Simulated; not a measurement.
# O6Li2Nb2, a composed functional: a self-consistent calculation at fixed positions

Program: an electronic-structure code (development build), plane waves with its own PAW datasets. The cell is strained, with displaced atoms. It was generated, and needn't be a real material.

## Input

Lengths are in Å, energies in eV and positions fractional. Keys for the starting density, mixing and convergence are left out.

```yaml
crystal:
  lattice:
    - [2.668633, 4.557353, -0.048321]
    - [-2.634809, 4.537825, -0.075099]
    - [0.012782, -3.095742, 4.769549]
  atoms:
    - { symbol: O, position: [0.13672, 0.372768, 0.261034] }
    - { symbol: O, position: [0.745194, 0.118004, 0.251579] }
    - { symbol: O, position: [0.379722, 0.737798, 0.246905] }
    - { symbol: O, position: [0.242826, 0.881804, 0.759688] }
    - { symbol: O, position: [0.879117, 0.629324, 0.753193] }
    - { symbol: O, position: [0.621276, 0.24903, 0.76383] }
    - { symbol: Li, position: [0.296505, 0.31476, 0.905319] }
    - { symbol: Li, position: [0.806924, 0.812568, 0.409075] }
    - { symbol: Nb, position: [0.015084, 0.016954, 0.043312] }
    - { symbol: Nb, position: [0.515545, 0.519146, 0.567098] }
kpoints:
  mp_grid: { grid: [4, 4, 4], shift: [0.0, 0.0, 0.0] }
magnetization:
  spin_polarized: false
scf:
  occupations: { method: tetrahedron }
  lower_state_search: "off"
hamiltonian:
  pseudopotentials: { kind: paw }
  xc: { exchange: { rpbe: 0.74, slater: 0.26 }, correlation: lda }
basis:
  ecutwfc: 420
```

## Result

- Free energy: -12977.6068 eV per cell, -1297.7607 eV per atom (its zero depends on the PAW datasets)
- Valence electrons: 68
- k-points at the start of the run: 36
- Spin: not polarised

Electrons near each atom are the smooth valence density's integral over a sphere (radii in Å: O 0.95, Li 1.40, Nb 1.40). The spheres may overlap, only waves up to 11 Å⁻¹ are summed, and the values aren't ionic charges.

| Atom | Electrons |
|---|---|
| O 1 | 5.77 |
| O 2 | 5.71 |
| O 3 | 5.70 |
| O 4 | 5.77 |
| O 5 | 5.77 |
| O 6 | 5.76 |
| Li 7 | 3.08 |
| Li 8 | 3.03 |
| Nb 9 | 11.74 |
| Nb 10 | 11.73 |

Long-wave Fourier components of the smooth valence density, as its integral over the cell times exp(-iG·r), in electrons:

| h k l | d, Å | Re | Im |
|---|---|---|---|
| 0 0 1 | 4.727 | 1.04 | 1.25 |
| 1 0 0 | 4.366 | -0.18 | -0.35 |
| 1 1 -1 | 4.364 | 0.59 | -1.13 |
| 0 1 0 | 4.318 | 0.11 | 0.18 |
| 0 1 -1 | 3.879 | 17.0 | 1.34 |
| 1 0 -1 | 3.865 | 16.2 | 0.94 |
| 1 1 0 | 3.781 | 16.8 | 0.46 |
| 1 1 -2 | 2.833 | 8.93 | 8.22 |
| 1 0 1 | 2.801 | 7.87 | -7.91 |
| 0 1 1 | 2.770 | 8.26 | -8.36 |
| 1 -1 0 | 2.652 | 4.26 | 0.47 |
| 2 1 -1 | 2.640 | 2.60 | -0.07 |
| 1 2 -1 | 2.623 | 2.51 | -0.80 |
| 0 1 -2 | 2.434 | -0.09 | -1.17 |

This state isn't known to be the ground state.
